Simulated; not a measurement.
# Bi, PBE: a self-consistent calculation at fixed positions

Program: an electronic-structure code (development build), plane waves with its own PAW datasets. The system is an isolated atom, molecule or cluster in a periodic box.

## Input

Lengths are in Å, energies in eV and positions fractional. Keys for the starting density, mixing and convergence are left out.

```yaml
crystal:
  lattice:
    - [7.163889, 0.0, 0.0]
    - [0.0, 6.084747, 0.0]
    - [0.0, 0.0, 8.354197]
  atoms:
    - { symbol: Bi, position: [0.042009, 0.527932, 0.919778] }
kpoints:
  mp_grid: { grid: [1, 1, 1], shift: [0.0, 0.0, 0.0] }
magnetization:
  spin_polarized: false
scf:
  occupations: { method: fermi_dirac }
  lower_state_search: "off"
hamiltonian:
  pseudopotentials: { kind: paw }
  xc: pbe
basis:
  ecutwfc: 420
```

## Result

- Free energy: -12392.9243 eV per cell, -12392.9243 eV per atom (its zero depends on the PAW datasets)
- Energy extrapolated to zero smearing: -12392.7199 eV per cell
- Valence electrons: 15
- k-points at the start of the run: 1
- Spin: not polarised

Electrons near each atom are the smooth valence density's integral over a sphere (radii in Å: Bi 1.40). The spheres may overlap, only waves up to 11 Å⁻¹ are summed, and the values aren't ionic charges.

| Atom | Electrons |
|---|---|
| Bi 1 | 12.66 |

Long-wave Fourier components of the smooth valence density, as its integral over the cell times exp(-iG·r), in electrons:

| h k l | d, Å | Re | Im |
|---|---|---|---|
| 0 0 1 | 8.354 | 11.8 | 6.52 |
| 1 0 0 | 7.164 | 12.6 | -3.41 |
| 0 1 0 | 6.085 | -12.4 | 2.19 |
| 1 0 1 | 5.438 | 11.6 | 2.83 |
| 1 0 -1 | 5.438 | 8.56 | -8.26 |
| 0 1 1 | 4.918 | -10.8 | -3.69 |
| 0 1 -1 | 4.918 | -8.91 | 7.20 |
| 1 1 0 | 4.638 | -10.1 | 4.73 |
| 1 -1 0 | 4.638 | -11.1 | 0.98 |
| 0 0 2 | 4.177 | 5.49 | 8.71 |
| 1 1 1 | 4.055 | -10.2 | -0.66 |
| 1 1 -1 | 4.055 | -6.00 | 8.28 |
| 1 -1 1 | 4.055 | -9.36 | -4.13 |
| 1 -1 -1 | 4.055 | -8.49 | 5.71 |

This state isn't known to be the ground state.
